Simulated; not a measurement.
# PdDy, PBE +U: a self-consistent calculation at fixed positions

Program: an electronic-structure code (development build), plane waves with its own PAW datasets. The cell matches entry 1527910 of the Crystallography Open Database, at 1.015 times its volume per atom.

## Input

Lengths are in Å, energies in eV and positions fractional. Keys for the starting density, mixing and convergence are left out.

```yaml
crystal:
  lattice:
    - [3.50308984, 0.0, 0.0]
    - [0.0, 3.50308984, 0.0]
    - [0.0, 0.0, 3.50308984]
  atoms:
    - { symbol: Pd, position: [0.5, 0.5, 0.5], spin: 1.0 }
    - { symbol: Dy, position: [0.0, 0.0, 0.0], spin: 5.0 }
kpoints:
  mp_grid: { grid: [5, 5, 5], shift: [0.5, 0.5, 0.5] }
magnetization:
  spin_polarized: true
scf:
  occupations: { method: fermi_dirac }
hamiltonian:
  pseudopotentials: { kind: paw }
  xc: pbe
  hubbard:
    projectors: all-electron-ortho-atomic
    sites: [{ species: Dy, l: f, u: 7.13, j: 0.42 }]
basis:
  ecutwfc: 420
```

## Result

- Free energy: -17579.5703 eV per cell, -8789.7851 eV per atom (its zero depends on the PAW datasets)
- Energy extrapolated to zero smearing: -17579.5658 eV per cell
- Valence electrons: 38
- k-points at the start of the run: 63 (the crystal's symmetry wasn't imposed)
- Spin: collinear
- Total spin moment of the cell: about 5.0 μB

Electrons near each atom are the smooth valence density's integral over a sphere (radii in Å: Pd 1.40, Dy 1.40). The spheres may overlap, only waves up to 11 Å⁻¹ are summed, and the values aren't ionic charges. The spin moments are the program's own, from other spheres that don't overlap.

| Atom | Electrons | Spin moment, μB |
|---|---|---|
| Pd 1 | 17.29 | -0.05 |
| Dy 2 | 17.72 | 5.03 |

Eigenvalues of the Hubbard occupation matrices (spin up; spin down):

- Dy 2 4f: 1.00 1.00 1.00 1.00 1.00 1.00 1.00; 0.00 0.00 0.00 0.01 0.01 1.00 1.00

Long-wave Fourier components of the smooth valence density, as its integral over the cell times exp(-iG·r), in electrons:

| h k l | d, Å | Re | Im |
|---|---|---|---|
| 0 0 1 | 3.503 | 0.75 | 0.00 |
| 0 1 0 | 3.503 | 0.77 | 0.00 |
| 1 0 0 | 3.503 | 0.75 | 0.00 |
| 0 1 1 | 2.477 | 20.4 | 0.00 |
| 0 1 -1 | 2.477 | 20.4 | 0.00 |
| 1 0 1 | 2.477 | 20.4 | 0.00 |
| 1 0 -1 | 2.477 | 20.4 | 0.00 |
| 1 1 0 | 2.477 | 20.4 | 0.00 |
| 1 -1 0 | 2.477 | 20.4 | 0.00 |
| 1 1 1 | 2.022 | 1.24 | 0.00 |
| 1 1 -1 | 2.022 | 1.24 | 0.00 |
| 1 -1 1 | 2.022 | 1.24 | 0.00 |
| 1 -1 -1 | 2.022 | 1.24 | 0.00 |
| 0 0 2 | 1.752 | 12.9 | 0.00 |

This state isn't known to be the ground state. An open f shell has many self-consistent states, and a run often ends in a higher one.
